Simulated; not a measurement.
# Re2Fe2O6, a composed functional: a self-consistent calculation at fixed positions

Program: an electronic-structure code (development build), plane waves with its own PAW datasets. The cell is a known structure type with other elements put in, then strained and with its atoms displaced. It was generated, and needn't be a real material.

## Input

Lengths are in Å, energies in eV and positions fractional. Keys for the starting density, mixing and convergence are left out.

```yaml
crystal:
  lattice:
    - [2.385369, 4.347497, -0.093254]
    - [-2.575022, 4.456993, -0.024717]
    - [0.00636, -2.991334, 4.050401]
  atoms:
    - { symbol: Re, position: [0.970542, 0.022915, 0.003956] }
    - { symbol: Re, position: [0.510044, 0.503877, 0.516374] }
    - { symbol: Fe, position: [0.200689, 0.220576, 0.652127] }
    - { symbol: Fe, position: [0.71411, 0.751765, 0.159532] }
    - { symbol: O, position: [0.382604, 0.524292, 0.865439] }
    - { symbol: O, position: [0.916717, 0.365325, 0.839421] }
    - { symbol: O, position: [0.529315, 0.921493, 0.863834] }
    - { symbol: O, position: [0.426682, 0.022579, 0.347836] }
    - { symbol: O, position: [0.019109, 0.900184, 0.354416] }
    - { symbol: O, position: [0.90033, 0.452853, 0.372347] }
kpoints:
  mp_grid: { grid: [5, 4, 5], shift: [0.0, 0.5, 0.0] }
magnetization:
  spin_polarized: false
scf:
  occupations: { method: fermi_dirac }
  lower_state_search: "off"
hamiltonian:
  pseudopotentials: { kind: paw }
  xc: { exchange: r2scan, correlation: pbesol }
total_charge: -2
basis:
  ecutwfc: 500
```

## Result

- Free energy: -34138.2960 eV per cell, -3413.8296 eV per atom (its zero depends on the PAW datasets)
- Energy extrapolated to zero smearing: -34138.1715 eV per cell
- Valence electrons: 100
- k-points at the start of the run: 50
- Spin: not polarised

Electrons near each atom are the smooth valence density's integral over a sphere (radii in Å: Re 1.40, Fe 1.40, O 0.95). The spheres may overlap, only waves up to 11 Å⁻¹ are summed, and the values aren't ionic charges.

| Atom | Electrons |
|---|---|
| Re 1 | 14.29 |
| Re 2 | 14.47 |
| Fe 3 | 18.72 |
| Fe 4 | 19.21 |
| O 5 | 5.95 |
| O 6 | 6.10 |
| O 7 | 6.09 |
| O 8 | 6.03 |
| O 9 | 6.12 |
| O 10 | 5.97 |

Long-wave Fourier components of the smooth valence density, as its integral over the cell times exp(-iG·r), in electrons:

| h k l | d, Å | Re | Im |
|---|---|---|---|
| 1 1 -1 | 4.169 | -2.69 | 0.40 |
| 0 1 0 | 4.149 | 2.80 | -0.89 |
| 0 0 1 | 4.009 | -0.63 | 0.58 |
| 1 0 0 | 3.950 | 1.15 | 2.98 |
| 0 1 -1 | 3.532 | -8.08 | 18.1 |
| 1 0 -1 | 3.528 | -10.6 | 15.4 |
| 1 1 0 | 3.503 | -8.72 | -15.5 |
| 1 2 -1 | 2.574 | 23.1 | -3.43 |
| 1 1 -2 | 2.515 | 23.2 | -8.20 |
| 0 1 1 | 2.496 | 27.0 | 4.90 |
| 1 -1 0 | 2.478 | 24.6 | 6.17 |
| 2 1 -1 | 2.476 | 25.7 | -0.19 |
| 1 0 1 | 2.409 | 20.3 | 9.84 |
| 1 2 -2 | 2.175 | 9.11 | 3.29 |

This state isn't known to be the ground state.
